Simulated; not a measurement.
# Y2PdBi3, PBE with spin-orbit coupling: a self-consistent calculation at fixed positions

Program: an electronic-structure code (development build), plane waves with its own PAW datasets. The cell is a known structure type with other elements put in, at an estimated volume. It was generated, and needn't be a real material.

## Input

Lengths are in Å, energies in eV and positions fractional. Keys for the starting density, mixing and convergence are left out.

```yaml
crystal:
  lattice:
    - [0.0, 0.0, 4.409942]
    - [0.0, -4.690205, 0.0]
    - [7.664691, 2.345102, -2.204971]
  atoms:
    - { symbol: "Y", position: [0.3539, 0.3539, 0.7078] }
    - { symbol: "Y", position: [0.6461, 0.6461, 0.2922] }
    - { symbol: Pd, position: [0.0, 0.0, 0.0], spin: 1, spin_axis: [0.92199, 0.28209, -0.26524] }
    - { symbol: Bi, position: [0.0, 0.5, 0.0] }
    - { symbol: Bi, position: [0.1519, 0.1519, 0.3038] }
    - { symbol: Bi, position: [0.8481, 0.8481, 0.6962] }
kpoints:
  mp_grid: { grid: [4, 4, 3], shift: [0.5, 0.5, 0.0] }
magnetization:
  noncollinear: true
  spin_orbit: true
scf:
  occupations: { method: fermi_dirac }
hamiltonian:
  pseudopotentials: { kind: paw_fr }
  xc: pbe
basis:
  ecutwfc: 420
```

## Result

- Free energy: -51987.9031 eV per cell, -8664.6505 eV per atom (its zero depends on the PAW datasets)
- Energy extrapolated to zero smearing: -51987.8526 eV per cell
- Valence electrons: 85
- k-points at the start of the run: 24
- Spin: spinor wavefunctions, with every site's spin moment under 0.01 μB

Electrons near each atom are the smooth valence density's integral over a sphere (radii in Å: Y 1.40, Pd 1.40, Bi 1.40). The spheres may overlap, only waves up to 11 Å⁻¹ are summed, and the values aren't ionic charges.

| Atom | Electrons |
|---|---|
| Y 1 | 8.86 |
| Y 2 | 8.86 |
| Pd 3 | 18.24 |
| Bi 4 | 13.45 |
| Bi 5 | 13.27 |
| Bi 6 | 13.27 |

Long-wave Fourier components of the smooth valence density, as its integral over the cell times exp(-iG·r), in electrons:

| h k l | d, Å | Re | Im |
|---|---|---|---|
| 0 0 1 | 7.665 | 16.2 | 0.00 |
| 0 1 0 | 4.485 | 7.37 | 0.00 |
| 0 1 -1 | 4.485 | 7.37 | 0.00 |
| 1 0 0 | 4.238 | 28.5 | 0.00 |
| 1 0 -1 | 4.238 | 28.5 | 0.00 |
| 0 0 2 | 3.832 | -3.23 | 0.00 |
| 0 1 1 | 3.455 | -2.61 | 0.00 |
| 0 1 -2 | 3.455 | -2.61 | 0.00 |
| 1 0 1 | 3.338 | 15.1 | 0.00 |
| 1 0 -2 | 3.338 | 15.1 | 0.00 |
| 1 1 -1 | 3.213 | 31.9 | 0.00 |
| 1 -1 0 | 3.213 | 31.9 | 0.00 |
| 1 1 0 | 2.963 | -4.12 | 0.00 |
| 1 -1 -1 | 2.963 | -4.12 | 0.00 |

This state isn't known to be the ground state.
